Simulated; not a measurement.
# F6Rb2KCr, PBE +U: a self-consistent calculation at fixed positions

Program: an electronic-structure code (development build), plane waves with its own PAW datasets. The cell matches entry 1532268 of the Crystallography Open Database, at 0.999 times its volume per atom.

## Input

Lengths are in Å, energies in eV and positions fractional. Keys for the starting density, mixing and convergence are left out.

```yaml
crystal:
  lattice:
    - [0.0, 4.40730025, 4.40730025]
    - [4.40730025, 0.0, 4.40730025]
    - [4.40730025, 4.40730025, 0.0]
  atoms:
    - { symbol: F, position: [0.78, 0.22, 0.22] }
    - { symbol: F, position: [0.22, 0.78, 0.22] }
    - { symbol: F, position: [0.22, 0.78, 0.78] }
    - { symbol: F, position: [0.78, 0.22, 0.78] }
    - { symbol: F, position: [0.22, 0.22, 0.78] }
    - { symbol: F, position: [0.78, 0.78, 0.22] }
    - { symbol: Rb, position: [0.25, 0.25, 0.25] }
    - { symbol: Rb, position: [0.75, 0.75, 0.75] }
    - { symbol: K, position: [0.5, 0.5, 0.5] }
    - { symbol: Cr, position: [0.0, 0.0, 0.0] }
kpoints:
  mp_grid: { grid: [4, 4, 4], shift: [0.0, 0.0, 0.0] }
magnetization:
  spin_polarized: true
scf:
  occupations: { method: fermi_dirac }
hamiltonian:
  pseudopotentials: { kind: paw }
  xc: pbe
  hubbard:
    projectors: all-electron-ortho-atomic
    sites: [{ species: Cr, l: d, u_eff: 4.45 }]
basis:
  ecutwfc: 420
```

## Result

- Free energy: -16309.6691 eV per cell, -1630.9669 eV per atom (its zero depends on the PAW datasets)
- Energy extrapolated to zero smearing: -16309.6691 eV per cell
- Valence electrons: 83
- k-points at the start of the run: 8
- Spin: collinear
- Total spin moment of the cell: about 3.0 μB

Electrons near each atom are the smooth valence density's integral over a sphere (radii in Å: F 0.96, Rb 1.40, K 1.40, Cr 1.40). The spheres may overlap, only waves up to 11 Å⁻¹ are summed, and the values aren't ionic charges. The spin moments are the program's own, from other spheres that don't overlap.

| Atom | Electrons | Spin moment, μB |
|---|---|---|
| F 1 | 6.73 | 0.00 |
| F 2 | 6.73 | 0.00 |
| F 3 | 6.73 | 0.00 |
| F 4 | 6.73 | 0.00 |
| F 5 | 6.73 | 0.00 |
| F 6 | 6.73 | 0.00 |
| Rb 7 | 7.44 | 0.00 |
| Rb 8 | 7.44 | 0.00 |
| K 9 | 7.96 | 0.00 |
| Cr 10 | 14.02 | 2.44 |

Eigenvalues of the Hubbard occupation matrices (spin up; spin down):

- Cr 10 3d: 0.25 0.25 0.98 0.98 0.98; 0.08 0.08 0.08 0.19 0.19

Long-wave Fourier components of the smooth valence density, as its integral over the cell times exp(-iG·r), in electrons:

| h k l | d, Å | Re | Im |
|---|---|---|---|
| 0 0 1 | 5.089 | 11.9 | 0.00 |
| 0 1 0 | 5.089 | 11.9 | 0.00 |
| 1 0 0 | 5.089 | 11.9 | 0.00 |
| 1 1 1 | 5.089 | 11.9 | 0.00 |
| 0 1 1 | 4.407 | 19.3 | 0.00 |
| 1 0 1 | 4.407 | 19.3 | 0.00 |
| 1 1 0 | 4.407 | 19.3 | 0.00 |
| 1 2 1 | 3.116 | 13.7 | 0.00 |
| 2 1 1 | 3.116 | 13.7 | 0.00 |
| 0 1 -1 | 3.116 | 13.7 | 0.00 |
| 1 0 -1 | 3.116 | 13.7 | 0.00 |
| 1 1 2 | 3.116 | 13.7 | 0.00 |
| 1 -1 0 | 3.116 | 13.7 | 0.00 |
| 0 1 2 | 2.658 | 2.29 | 0.00 |

This state isn't known to be the ground state.
